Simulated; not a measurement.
# Cs2Er2Cd2Te6, revPBE +U: a self-consistent calculation at fixed positions

Program: an electronic-structure code (development build), plane waves with its own PAW datasets. The cell is a slab in vacuum. It was generated, and needn't be a real material.

## Input

Lengths are in Å, energies in eV and positions fractional. Keys for the starting density, mixing and convergence are left out.

```yaml
crystal:
  lattice:
    - [8.761927, 0.0, 0.0]
    - [0.565084, 12.301734, 0.0]
    - [0.0, 0.0, 14.317451]
  atoms:
    - { symbol: Cs, position: [0.501208, 0.748198, 0.028098] }
    - { symbol: Cs, position: [0.584947, 0.263697, 0.180667] }
    - { symbol: Er, position: [0.121756, 0.497024, 0.261625] }
    - { symbol: Er, position: [0.116883, 0.00971, 0.263601] }
    - { symbol: Cd, position: [0.130892, 0.252014, 0.089344] }
    - { symbol: Cd, position: [0.964369, 0.754099, 0.114945] }
    - { symbol: Te, position: [0.997281, 0.26391, 0.277465] }
    - { symbol: Te, position: [0.221335, 0.764052, 0.243391] }
    - { symbol: Te, position: [0.273084, 0.461243, 0.075876] }
    - { symbol: Te, position: [0.809111, 0.966671, 0.144759] }
    - { symbol: Te, position: [0.831073, 0.535438, 0.147618] }
    - { symbol: Te, position: [0.272084, 0.049847, 0.060858] }
kpoints:
  mp_grid: { grid: [2, 2, 1], shift: [0.0, 0.5, 0.0] }
magnetization:
  spin_polarized: false
scf:
  occupations: { method: fermi_dirac }
hamiltonian:
  pseudopotentials: { kind: paw }
  xc: revpbe
  hubbard:
    projectors: all-electron-ortho-atomic
    sites: [{ species: Er, l: f, u: 3.79, j: 0.6 }]
basis:
  ecutwfc: 420
```

## Result

- Free energy: -93986.7467 eV per cell, -7832.2289 eV per atom (its zero depends on the PAW datasets)
- Energy extrapolated to zero smearing: -93986.5437 eV per cell
- Valence electrons: 198
- k-points at the start of the run: 2
- Spin: not polarised

Electrons near each atom are the smooth valence density's integral over a sphere (radii in Å: Cs 1.40, Er 1.40, Cd 1.40, Te 1.40). The spheres may overlap, only waves up to 11 Å⁻¹ are summed, and the values aren't ionic charges.

| Atom | Electrons |
|---|---|
| Cs 1 | 6.68 |
| Cs 2 | 6.68 |
| Er 3 | 19.92 |
| Er 4 | 19.87 |
| Cd 5 | 18.63 |
| Cd 6 | 18.57 |
| Te 7 | 14.13 |
| Te 8 | 14.11 |
| Te 9 | 14.09 |
| Te 10 | 14.03 |
| Te 11 | 14.05 |
| Te 12 | 14.06 |

Eigenvalues of the Hubbard occupation matrices (for one spin):

- Er 3 4f: 0.02 0.89 0.99 0.99 1.00 1.00 1.00
- Er 4 4f: 0.02 0.91 0.99 0.99 1.00 1.00 1.00

Long-wave Fourier components of the smooth valence density, as its integral over the cell times exp(-iG·r), in electrons:

| h k l | d, Å | Re | Im |
|---|---|---|---|
| 0 0 1 | 14.318 | 85.2 | -144 |
| 0 1 0 | 12.302 | -0.79 | -3.58 |
| 0 1 1 | 9.331 | -2.27 | 4.08 |
| 0 1 -1 | 9.331 | 3.07 | 0.18 |
| 1 0 0 | 8.753 | 73.4 | -50.7 |
| 1 0 1 | 7.468 | -19.9 | -81.9 |
| 1 0 -1 | 7.468 | 47.1 | 50.5 |
| 1 1 0 | 7.292 | -15.6 | -4.63 |
| 0 0 2 | 7.159 | -44.0 | -82.8 |
| 1 -1 0 | 6.982 | 12.8 | 5.19 |
| 1 1 1 | 6.497 | -23.1 | 6.73 |
| 1 1 -1 | 6.497 | -22.9 | 2.35 |
| 1 -1 1 | 6.276 | 24.0 | -3.28 |
| 1 -1 -1 | 6.276 | 20.1 | -3.44 |

This state isn't known to be the ground state.
